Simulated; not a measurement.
# LaNi5, r2SCAN with spin-orbit coupling: a self-consistent calculation at fixed positions

Program: an electronic-structure code (development build), plane waves with its own PAW datasets. The cell is strained, with displaced atoms. It was generated, and needn't be a real material.

## Input

Lengths are in Å, energies in eV and positions fractional. Keys for the starting density, mixing and convergence are left out.

```yaml
crystal:
  lattice:
    - [2.440007, 4.203384, 0.041523]
    - [-2.432701, 4.199166, 0.011095]
    - [0.024204, 0.024166, 3.899356]
  atoms:
    - { symbol: La, position: [0.9915, 0.997183, 0.991656] }
    - { symbol: Ni, position: [0.369188, 0.341781, 0.974762] }
    - { symbol: Ni, position: [0.664383, 0.680062, 0.009716] }
    - { symbol: Ni, position: [0.459609, 0.492663, 0.46094] }
    - { symbol: Ni, position: [0.507121, 0.96504, 0.44459] }
    - { symbol: Ni, position: [0.0163, 0.510164, 0.450707] }
kpoints:
  mp_grid: { grid: [4, 4, 5], shift: [0.0, 0.5, 0.5] }
magnetization:
  noncollinear: true
  spin_orbit: true
scf:
  occupations: { method: fermi_dirac }
hamiltonian:
  pseudopotentials: { kind: paw_fr }
  xc: r2scan
basis:
  ecutwfc: 500
```

## Result

- Free energy: -35469.4878 eV per cell, -5911.5813 eV per atom (its zero depends on the PAW datasets)
- Energy extrapolated to zero smearing: -35469.3685 eV per cell
- Valence electrons: 101
- k-points at the start of the run: 40
- Spin: spinor wavefunctions, with every site's spin moment under 0.01 μB

Electrons near each atom are the smooth valence density's integral over a sphere (radii in Å: La 1.40, Ni 1.38). The spheres may overlap, only waves up to 11 Å⁻¹ are summed, and the values aren't ionic charges.

| Atom | Electrons |
|---|---|
| La 1 | 8.44 |
| Ni 2 | 18.21 |
| Ni 3 | 18.19 |
| Ni 4 | 18.29 |
| Ni 5 | 18.19 |
| Ni 6 | 18.15 |

Long-wave Fourier components of the smooth valence density, as its integral over the cell times exp(-iG·r), in electrons:

| h k l | d, Å | Re | Im |
|---|---|---|---|
| 1 0 0 | 4.218 | -27.3 | -2.49 |
| 0 1 0 | 4.212 | -24.5 | 4.81 |
| 1 1 0 | 4.201 | -21.9 | 7.10 |
| 0 0 1 | 3.899 | -7.36 | -11.7 |
| 1 0 1 | 2.888 | 1.57 | 8.84 |
| 1 1 1 | 2.876 | 3.70 | 3.82 |
| 0 1 -1 | 2.868 | 0.61 | -4.14 |
| 0 1 1 | 2.855 | 7.81 | 0.37 |
| 1 1 -1 | 2.840 | 7.40 | -7.26 |
| 1 0 -1 | 2.839 | -0.96 | 3.14 |
| 1 -1 0 | 2.436 | 14.6 | 5.36 |
| 2 1 0 | 2.430 | 15.2 | -7.80 |
| 1 2 0 | 2.426 | 15.1 | -17.1 |
| 2 0 0 | 2.109 | 26.8 | 3.53 |

A later search on this cell and these settings reached a state 11 meV per atom lower, so the state above isn't the ground state.
